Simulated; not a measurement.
# OsCaBa2O6, PBE +U with spin-orbit coupling: a self-consistent calculation at fixed positions

Program: an electronic-structure code (development build), plane waves with its own PAW datasets. The cell is a known structure type with other elements put in, at an estimated volume. It was generated, and needn't be a real material.

## Input

Lengths are in Å, energies in eV and positions fractional. Keys for the starting density, mixing and convergence are left out.

```yaml
crystal:
  lattice:
    - [0.0, 4.20236344, 4.20236344]
    - [4.20236344, 0.0, 4.20236344]
    - [4.20236344, 4.20236344, 0.0]
  atoms:
    - { symbol: Os, position: [0.0, 0.0, 0.0] }
    - { symbol: Ca, position: [0.5, 0.5, 0.5] }
    - { symbol: Ba, position: [0.25, 0.25, 0.25] }
    - { symbol: Ba, position: [0.75, 0.75, 0.75] }
    - { symbol: O, position: [0.771275918, 0.228724082, 0.228724082] }
    - { symbol: O, position: [0.228724082, 0.771275918, 0.771275918] }
    - { symbol: O, position: [0.228724082, 0.771275918, 0.228724082] }
    - { symbol: O, position: [0.771275918, 0.228724082, 0.771275918] }
    - { symbol: O, position: [0.228724082, 0.228724082, 0.771275918] }
    - { symbol: O, position: [0.771275918, 0.771275918, 0.228724082] }
kpoints:
  mp_grid: { grid: [4, 4, 4], shift: [0.0, 0.0, 0.0] }
magnetization:
  noncollinear: true
  spin_orbit: true
scf:
  occupations: { method: fermi_dirac }
hamiltonian:
  pseudopotentials: { kind: paw_fr }
  xc: pbe
  hubbard:
    projectors: all-electron-ortho-atomic
    sites: [{ species: Os, l: d, u_eff: 1.02 }]
    double_counting: amf
basis:
  ecutwfc: 420
```

## Result

- Free energy: -28552.2903 eV per cell, -2855.2290 eV per atom (its zero depends on the PAW datasets)
- Energy extrapolated to zero smearing: -28552.1998 eV per cell
- Valence electrons: 82
- k-points at the start of the run: 8
- Spin: spinor wavefunctions, with every site's spin moment under 0.01 μB

Electrons near each atom are the smooth valence density's integral over a sphere (radii in Å: Os 1.40, Ca 1.40, Ba 1.40, O 0.95). The spheres may overlap, only waves up to 11 Å⁻¹ are summed, and the values aren't ionic charges.

| Atom | Electrons |
|---|---|
| Os 1 | 15.82 |
| Ca 2 | 8.79 |
| Ba 3 | 7.35 |
| Ba 4 | 7.35 |
| O 5 | 5.70 |
| O 6 | 5.70 |
| O 7 | 5.70 |
| O 8 | 5.70 |
| O 9 | 5.70 |
| O 10 | 5.70 |

Eigenvalues of the Hubbard occupation matrices (spin and orbital together):

- Os 1 5d: 0.46 0.46 0.46 0.46 0.46 0.46 0.73 0.73 0.73 0.73

Long-wave Fourier components of the smooth valence density, as its integral over the cell times exp(-iG·r), in electrons:

| h k l | d, Å | Re | Im |
|---|---|---|---|
| 0 0 1 | 4.853 | 9.01 | 0.00 |
| 0 1 0 | 4.853 | 9.01 | 0.00 |
| 1 0 0 | 4.853 | 9.01 | 0.00 |
| 1 1 1 | 4.853 | 9.01 | 0.00 |
| 0 1 1 | 4.202 | 18.5 | 0.00 |
| 1 0 1 | 4.202 | 18.5 | 0.00 |
| 1 1 0 | 4.202 | 18.5 | 0.00 |
| 0 1 -1 | 2.971 | 12.7 | 0.00 |
| 1 0 -1 | 2.971 | 12.7 | 0.00 |
| 1 1 2 | 2.971 | 12.7 | 0.00 |
| 1 2 1 | 2.971 | 12.7 | 0.00 |
| 1 -1 0 | 2.971 | 12.7 | 0.00 |
| 2 1 1 | 2.971 | 12.7 | 0.00 |
| 0 1 2 | 2.534 | 1.45 | 0.00 |

A later search on this cell and these settings reached a state 4.2 meV per atom lower, so the state above isn't the ground state.
